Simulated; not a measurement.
# Tl3AsSe3In, r2SCAN: a self-consistent calculation at fixed positions

Program: an electronic-structure code (development build), plane waves with its own PAW datasets. The cell is a crystal's, with a point defect. It was generated, and needn't be a real material.

## Input

Lengths are in Å, energies in eV and positions fractional. Keys for the starting density, mixing and convergence are left out.

```yaml
crystal:
  lattice:
    - [6.358666, 0.006771, -0.000741]
    - [-1.732299, 6.098146, -0.00404]
    - [-1.741923, -2.30169, 5.633296]
  atoms:
    - { symbol: Tl, position: [0.999135, 0.99421, 0.607269] }
    - { symbol: Tl, position: [0.609911, 0.993915, 0.995187] }
    - { symbol: Tl, position: [0.999452, 0.60735, 0.99539] }
    - { symbol: As, position: [0.444908, 0.445438, 0.439254] }
    - { symbol: Se, position: [0.424799, 0.427205, 0.063807] }
    - { symbol: Se, position: [0.067737, 0.432734, 0.428249] }
    - { symbol: Se, position: [0.439481, 0.077721, 0.437517] }
    - { symbol: In, position: [0.107601, 0.04952, 0.152049] }
kpoints:
  mp_grid: { grid: [3, 3, 3], shift: [0.5, 0.5, 0.5] }
magnetization:
  spin_polarized: false
scf:
  occupations: { method: fermi_dirac, width: 0.0207 }
  lower_state_search: "off"
hamiltonian:
  pseudopotentials: { kind: paw }
  xc: r2scan
basis:
  ecutwfc: 500
```

## Result

- Free energy: -61285.3231 eV per cell, -7660.6654 eV per atom (its zero depends on the PAW datasets)
- Energy extrapolated to zero smearing: -61285.3196 eV per cell
- Valence electrons: 115
- k-points at the start of the run: 14
- Spin: not polarised

Electrons near each atom are the smooth valence density's integral over a sphere (radii in Å: Tl 1.40, As 1.40, Se 1.40, In 1.40). The spheres may overlap, only waves up to 11 Å⁻¹ are summed, and the values aren't ionic charges.

| Atom | Electrons |
|---|---|
| Tl 1 | 11.22 |
| Tl 2 | 11.23 |
| Tl 3 | 11.33 |
| As 4 | 14.30 |
| Se 5 | 15.07 |
| Se 6 | 15.08 |
| Se 7 | 15.30 |
| In 8 | 11.93 |

Long-wave Fourier components of the smooth valence density, as its integral over the cell times exp(-iG·r), in electrons:

| h k l | d, Å | Re | Im |
|---|---|---|---|
| 1 0 0 | 5.662 | -3.62 | -21.9 |
| 0 1 0 | 5.646 | -2.25 | -19.0 |
| 0 0 1 | 5.631 | -5.68 | -23.5 |
| 1 0 -1 | 5.067 | 13.4 | 2.34 |
| 1 -1 0 | 5.064 | 12.9 | -3.55 |
| 0 1 -1 | 5.058 | 11.7 | 5.58 |
| 1 1 -1 | 3.778 | 3.56 | 2.24 |
| 1 -1 1 | 3.767 | -1.00 | -5.17 |
| 1 -1 -1 | 3.764 | 2.86 | 3.55 |
| 1 1 0 | 3.407 | -7.97 | 20.5 |
| 1 0 1 | 3.400 | -11.9 | 15.8 |
| 0 1 1 | 3.396 | -9.96 | 18.5 |
| 2 0 -1 | 3.032 | -10.5 | -0.07 |
| 2 -1 0 | 3.029 | -12.3 | -5.52 |

This state isn't known to be the ground state.
